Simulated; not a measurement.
# Ni, PBE0: a self-consistent calculation at fixed positions

Program: an electronic-structure code (development build), plane waves with its own PAW datasets. The system is an isolated atom, molecule or cluster in a periodic box.

## Input

Lengths are in Å, energies in eV and positions fractional. Keys for the starting density, mixing and convergence are left out.

```yaml
crystal:
  lattice:
    - [9.657788, 0.0, 0.0]
    - [0.0, 9.657788, 0.0]
    - [0.0, 0.0, 9.657788]
  atoms:
    - { symbol: Ni, position: [0.5, 0.5, 0.5], spin: 2.0 }
kpoints:
  mp_grid: { grid: [1, 1, 1], shift: [0, 0, 0] }
magnetization:
  spin_polarized: true
scf:
  occupations: { method: fermi_dirac }
hamiltonian:
  pseudopotentials: { kind: paw }
  xc: pbe0
basis:
  ecutwfc: 420
```

## Result

- Free energy: -5834.5467 eV per cell, -5834.5467 eV per atom (its zero depends on the PAW datasets)
- Energy extrapolated to zero smearing: -5834.5467 eV per cell
- Valence electrons: 18
- k-points at the start of the run: 1
- Spin: collinear
- Total spin moment of the cell: about 2.0 μB

Electrons near each atom are the smooth valence density's integral over a sphere (radii in Å: Ni 1.38). The spheres may overlap, only waves up to 11 Å⁻¹ are summed, and the values aren't ionic charges. The spin moments are the program's own, from other spheres that don't overlap.

| Atom | Electrons | Spin moment, μB |
|---|---|---|
| Ni 1 | 16.86 | 2.00 |

Long-wave Fourier components of the smooth valence density, as its integral over the cell times exp(-iG·r), in electrons:

| h k l | d, Å | Re | Im |
|---|---|---|---|
| 0 0 1 | 9.658 | -17.4 | 0.00 |
| 0 1 0 | 9.658 | -17.4 | 0.00 |
| 1 0 0 | 9.658 | -17.4 | 0.00 |
| 0 1 1 | 6.829 | 16.9 | 0.00 |
| 0 1 -1 | 6.829 | 16.9 | 0.00 |
| 1 0 1 | 6.829 | 16.9 | 0.00 |
| 1 0 -1 | 6.829 | 16.9 | 0.00 |
| 1 1 0 | 6.829 | 16.9 | 0.00 |
| 1 -1 0 | 6.829 | 16.9 | 0.00 |
| 1 1 1 | 5.576 | -16.4 | 0.00 |
| 1 1 -1 | 5.576 | -16.4 | 0.00 |
| 1 -1 1 | 5.576 | -16.4 | 0.00 |
| 1 -1 -1 | 5.576 | -16.4 | 0.00 |
| 0 0 2 | 4.829 | 15.9 | 0.00 |

This state isn't known to be the ground state.
